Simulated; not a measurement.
# P2Pt6, PBE: a self-consistent calculation at fixed positions

Program: an electronic-structure code (development build), plane waves with its own PAW datasets. The cell is a known structure type with other elements put in, then strained and with its atoms displaced. It was generated, and needn't be a real material.

## Input

Lengths are in Å, energies in eV and positions fractional. Keys for the starting density, mixing and convergence are left out.

```yaml
crystal:
  lattice:
    - [-3.227379, 3.044089, 3.475056]
    - [2.992384, -3.145916, 3.354701]
    - [3.215046, 3.133583, -3.567086]
  atoms:
    - { symbol: P, position: [0.766849, 0.264518, 0.508095] }
    - { symbol: P, position: [0.271224, 0.756916, 0.496025] }
    - { symbol: Pt, position: [0.753653, 0.763644, 0.010615] }
    - { symbol: Pt, position: [0.248368, 0.24834, 0.006804] }
    - { symbol: Pt, position: [0.732413, 0.725698, 0.469286] }
    - { symbol: Pt, position: [0.743123, 0.252975, 0.004391] }
    - { symbol: Pt, position: [0.241372, 0.233474, 0.475519] }
    - { symbol: Pt, position: [0.240619, 0.738109, 0.97839] }
kpoints:
  mp_grid: { grid: [4, 4, 4], shift: [0.0, 0.0, 0.0] }
magnetization:
  spin_polarized: false
scf:
  occupations: { method: tetrahedron }
  lower_state_search: "off"
hamiltonian:
  pseudopotentials: { kind: paw }
  xc: pbe
basis:
  ecutwfc: 420
```

## Result

- Free energy: -76647.8519 eV per cell, -9580.9815 eV per atom (its zero depends on the PAW datasets)
- Valence electrons: 118
- k-points at the start of the run: 36
- Spin: not polarised

Electrons near each atom are the smooth valence density's integral over a sphere (radii in Å: P 1.39, Pt 1.40). The spheres may overlap, only waves up to 11 Å⁻¹ are summed, and the values aren't ionic charges.

| Atom | Electrons |
|---|---|
| P 1 | 4.26 |
| P 2 | 4.24 |
| Pt 3 | 16.98 |
| Pt 4 | 16.98 |
| Pt 5 | 16.94 |
| Pt 6 | 16.91 |
| Pt 7 | 16.94 |
| Pt 8 | 16.91 |

Long-wave Fourier components of the smooth valence density, as its integral over the cell times exp(-iG·r), in electrons:

| h k l | d, Å | Re | Im |
|---|---|---|---|
| 1 0 -1 | 4.750 | -1.43 | -0.04 |
| 0 1 -1 | 4.646 | 2.10 | -0.01 |
| 1 0 0 | 4.509 | -0.18 | -0.05 |
| 0 1 0 | 4.436 | -0.79 | -0.17 |
| 1 -1 0 | 4.386 | 22.1 | -0.75 |
| 0 0 1 | 4.362 | 22.3 | -4.76 |
| 1 1 -1 | 3.408 | 19.9 | 2.01 |
| 1 -1 -1 | 3.098 | -18.2 | 7.38 |
| 1 -1 1 | 3.088 | -18.5 | -5.35 |
| 1 1 -2 | 2.781 | -17.3 | 0.38 |
| 2 0 -1 | 2.727 | -17.1 | -2.52 |
| 0 2 -1 | 2.656 | -16.7 | 1.64 |
| 1 0 -2 | 2.630 | -3.10 | 0.13 |
| 2 -1 -1 | 2.615 | 1.64 | 0.00 |

This state isn't known to be the ground state.
